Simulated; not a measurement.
# Rh4Si4Dy2, PBE: a self-consistent calculation at fixed positions

Program: an electronic-structure code (development build), plane waves with its own PAW datasets. The cell matches entry 1541023 of the Crystallography Open Database, at 1.039 times its volume per atom.

## Input

Lengths are in Å, energies in eV and positions fractional. Keys for the starting density, mixing and convergence are left out.

```yaml
crystal:
  lattice:
    - [0.0, 0.0, 10.05926986]
    - [4.0735384, 0.0, 0.0]
    - [0.0, 4.0735384, 0.0]
  atoms:
    - { symbol: Rh, position: [0.25, 0.0, 0.5] }
    - { symbol: Rh, position: [0.75, 0.5, 0.0] }
    - { symbol: Rh, position: [0.25, 0.5, 0.0] }
    - { symbol: Rh, position: [0.75, 0.0, 0.5] }
    - { symbol: Si, position: [0.375, 0.0, 0.0] }
    - { symbol: Si, position: [0.875, 0.5, 0.5] }
    - { symbol: Si, position: [0.125, 0.5, 0.5] }
    - { symbol: Si, position: [0.625, 0.0, 0.0] }
    - { symbol: Dy, position: [0.0, 0.0, 0.0] }
    - { symbol: Dy, position: [0.5, 0.5, 0.5] }
kpoints:
  mp_grid: { grid: [2, 5, 5], shift: [0.0, 0.0, 0.0] }
magnetization:
  spin_polarized: true
scf:
  occupations: { method: methfessel_paxton, width: 0.2386 }
hamiltonian:
  pseudopotentials: { kind: paw }
  xc: pbe
basis:
  ecutwfc: 420
```

## Result

- Free energy: -49376.3834 eV per cell, -4937.6383 eV per atom (its zero depends on the PAW datasets)
- Energy extrapolated to zero smearing: -49376.3702 eV per cell
- Valence electrons: 124
- k-points at the start of the run: 26 (the crystal's symmetry wasn't imposed)
- Spin: collinear
- Total spin moment of the cell: about 9.4 μB

Electrons near each atom are the smooth valence density's integral over a sphere (radii in Å: Rh 1.40, Si 1.40, Dy 1.40). The spheres may overlap, only waves up to 11 Å⁻¹ are summed, and the values aren't ionic charges. The spin moments are the program's own, from other spheres that don't overlap.

| Atom | Electrons | Spin moment, μB |
|---|---|---|
| Rh 1 | 16.57 | 0.02 |
| Rh 2 | 16.57 | 0.02 |
| Rh 3 | 16.57 | 0.02 |
| Rh 4 | 16.57 | 0.02 |
| Si 5 | 3.86 | 0.00 |
| Si 6 | 3.86 | 0.00 |
| Si 7 | 3.86 | 0.00 |
| Si 8 | 3.86 | 0.00 |
| Dy 9 | 17.78 | 4.67 |
| Dy 10 | 17.78 | 4.67 |

Long-wave Fourier components of the smooth valence density, as its integral over the cell times exp(-iG·r), in electrons:

| h k l | d, Å | Re | Im |
|---|---|---|---|
| 2 0 0 | 5.030 | -24.2 | 0.00 |
| 1 0 1 | 3.776 | 23.9 | 0.00 |
| 1 0 -1 | 3.776 | 23.9 | 0.00 |
| 1 1 0 | 3.776 | 23.9 | 0.00 |
| 1 -1 0 | 3.776 | 23.9 | 0.00 |
| 0 1 1 | 2.880 | -13.2 | 0.00 |
| 0 1 -1 | 2.880 | -13.2 | 0.00 |
| 3 0 1 | 2.589 | 24.2 | 0.00 |
| 3 0 -1 | 2.589 | 24.2 | 0.00 |
| 3 1 0 | 2.589 | 24.2 | 0.00 |
| 3 -1 0 | 2.589 | 24.2 | 0.00 |
| 4 0 0 | 2.515 | 55.3 | 0.00 |
| 2 1 1 | 2.500 | 57.4 | 0.00 |
| 2 1 -1 | 2.500 | 57.4 | 0.00 |

This state isn't known to be the ground state. An open f shell has many self-consistent states, and a run often ends in a higher one.
